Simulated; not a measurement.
# SrBi2O6, r2SCAN: a self-consistent calculation at fixed positions

Program: an electronic-structure code (development build), plane waves with its own PAW datasets. The cell is a slab in vacuum. It was generated, and needn't be a real material.

## Input

Lengths are in Å, energies in eV and positions fractional. Keys for the starting density, mixing and convergence are left out.

```yaml
crystal:
  lattice:
    - [5.375042, 0.0, 0.0]
    - [0.070164, -5.630053, 0.0]
    - [0.0, 0.0, 20.48545828]
  atoms:
    - { symbol: Sr, position: [0.014313, 0.068068, 0.42239723] }
    - { symbol: Bi, position: [0.479058, 0.573233, 0.50521775] }
    - { symbol: Bi, position: [0.52155, 0.078208, 0.58507152] }
    - { symbol: O, position: [0.299247, 0.762107, 0.57227145] }
    - { symbol: O, position: [0.274303, 0.680611, 0.41492848] }
    - { symbol: O, position: [0.272244, 0.252024, 0.51550372] }
    - { symbol: O, position: [0.735283, 0.472002, 0.42392268] }
    - { symbol: O, position: [0.756336, 0.877377, 0.51273634] }
    - { symbol: O, position: [0.744701, 0.392014, 0.57549803] }
kpoints:
  mp_grid: { grid: [4, 3, 1], shift: [0.0, 0.0, 0.0] }
magnetization:
  spin_polarized: false
scf:
  occupations: { method: methfessel_paxton, width: 0.1569 }
  lower_state_search: "off"
hamiltonian:
  pseudopotentials: { kind: paw }
  xc: r2scan
efield:
  axis: 3
  dipole_correction: true
basis:
  ecutwfc: 500
```

## Result

- Free energy: -31779.9402 eV per cell, -3531.1045 eV per atom (its zero depends on the PAW datasets)
- Energy extrapolated to zero smearing: -31779.9303 eV per cell
- Valence electrons: 76
- k-points at the start of the run: 7
- Spin: not polarised

Electrons near each atom are the smooth valence density's integral over a sphere (radii in Å: Sr 1.40, Bi 1.40, O 0.95). The spheres may overlap, only waves up to 11 Å⁻¹ are summed, and the values aren't ionic charges.

| Atom | Electrons |
|---|---|
| Sr 1 | 7.93 |
| Bi 2 | 12.91 |
| Bi 3 | 12.78 |
| O 4 | 5.64 |
| O 5 | 5.43 |
| O 6 | 5.63 |
| O 7 | 5.40 |
| O 8 | 5.56 |
| O 9 | 5.50 |

Long-wave Fourier components of the smooth valence density, as its integral over the cell times exp(-iG·r), in electrons:

| h k l | d, Å | Re | Im |
|---|---|---|---|
| 0 0 1 | 20.485 | -69.1 | 4.06 |
| 0 0 2 | 10.243 | 50.8 | -7.16 |
| 0 0 3 | 6.829 | -27.0 | 8.78 |
| 0 1 0 | 5.630 | -1.60 | 1.27 |
| 0 1 1 | 5.429 | 5.15 | 2.56 |
| 0 1 -1 | 5.429 | -0.47 | -5.71 |
| 1 0 0 | 5.375 | -19.6 | -0.22 |
| 1 0 1 | 5.199 | 16.7 | -9.30 |
| 1 0 -1 | 5.199 | 19.6 | 9.84 |
| 0 0 4 | 5.121 | 4.91 | -9.00 |
| 0 1 2 | 4.934 | -8.66 | -4.46 |
| 0 1 -2 | 4.934 | 0.34 | 9.11 |
| 1 0 2 | 4.759 | -12.3 | 15.7 |
| 1 0 -2 | 4.759 | -16.7 | -16.6 |

This state isn't known to be the ground state.
